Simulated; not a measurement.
# Zr2Se2, PBE: a self-consistent calculation at fixed positions

Program: an electronic-structure code (development build), plane waves with its own PAW datasets. The cell is a known structure type with other elements put in, then strained and with its atoms displaced. It was generated, and needn't be a real material.

## Input

Lengths are in Å, energies in eV and positions fractional. Keys for the starting density, mixing and convergence are left out.

```yaml
crystal:
  lattice:
    - [3.763927, -0.013119, -0.010371]
    - [-1.893325, 3.266948, 0.001472]
    - [-0.01744, -0.00721, 6.295454]
  atoms:
    - { symbol: Zr, position: [0.00341, 0.01079, 0.990092] }
    - { symbol: Zr, position: [0.982825, 0.004339, 0.520736] }
    - { symbol: Se, position: [0.373306, 0.69342, 0.260478] }
    - { symbol: Se, position: [0.668356, 0.372297, 0.77202] }
kpoints:
  mp_grid: { grid: [6, 6, 3], shift: [0.5, 0.0, 0.5] }
magnetization:
  spin_polarized: false
scf:
  occupations: { method: fermi_dirac }
  lower_state_search: "off"
hamiltonian:
  pseudopotentials: { kind: paw }
  xc: pbe
basis:
  ecutwfc: 420
```

## Result

- Free energy: -19309.6995 eV per cell, -4827.4249 eV per atom (its zero depends on the PAW datasets)
- Energy extrapolated to zero smearing: -19309.6399 eV per cell
- Valence electrons: 56
- k-points at the start of the run: 54
- Spin: not polarised

Electrons near each atom are the smooth valence density's integral over a sphere (radii in Å: Zr 1.40, Se 1.40). The spheres may overlap, only waves up to 11 Å⁻¹ are summed, and the values aren't ionic charges.

| Atom | Electrons |
|---|---|
| Zr 1 | 10.35 |
| Zr 2 | 10.25 |
| Se 3 | 15.38 |
| Se 4 | 15.58 |

Long-wave Fourier components of the smooth valence density, as its integral over the cell times exp(-iG·r), in electrons:

| h k l | d, Å | Re | Im |
|---|---|---|---|
| 0 0 1 | 6.295 | 1.12 | 1.82 |
| 1 -1 0 | 3.270 | 4.93 | 0.57 |
| 0 1 0 | 3.260 | 1.12 | 1.91 |
| 1 0 0 | 3.250 | -0.63 | 2.38 |
| 0 0 2 | 3.148 | -9.77 | 3.77 |
| 1 -1 -1 | 2.906 | -19.7 | -5.21 |
| 0 1 -1 | 2.898 | -18.3 | 0.56 |
| 1 -1 1 | 2.897 | 19.6 | 0.11 |
| 1 0 -1 | 2.895 | 16.7 | -2.37 |
| 0 1 1 | 2.892 | 16.8 | -4.45 |
| 1 0 1 | 2.881 | -16.9 | 4.42 |
| 1 -1 -2 | 2.272 | 12.5 | 2.62 |
| 1 0 -2 | 2.268 | 19.1 | 1.71 |
| 0 1 -2 | 2.267 | 16.0 | 0.15 |

This state isn't known to be the ground state.
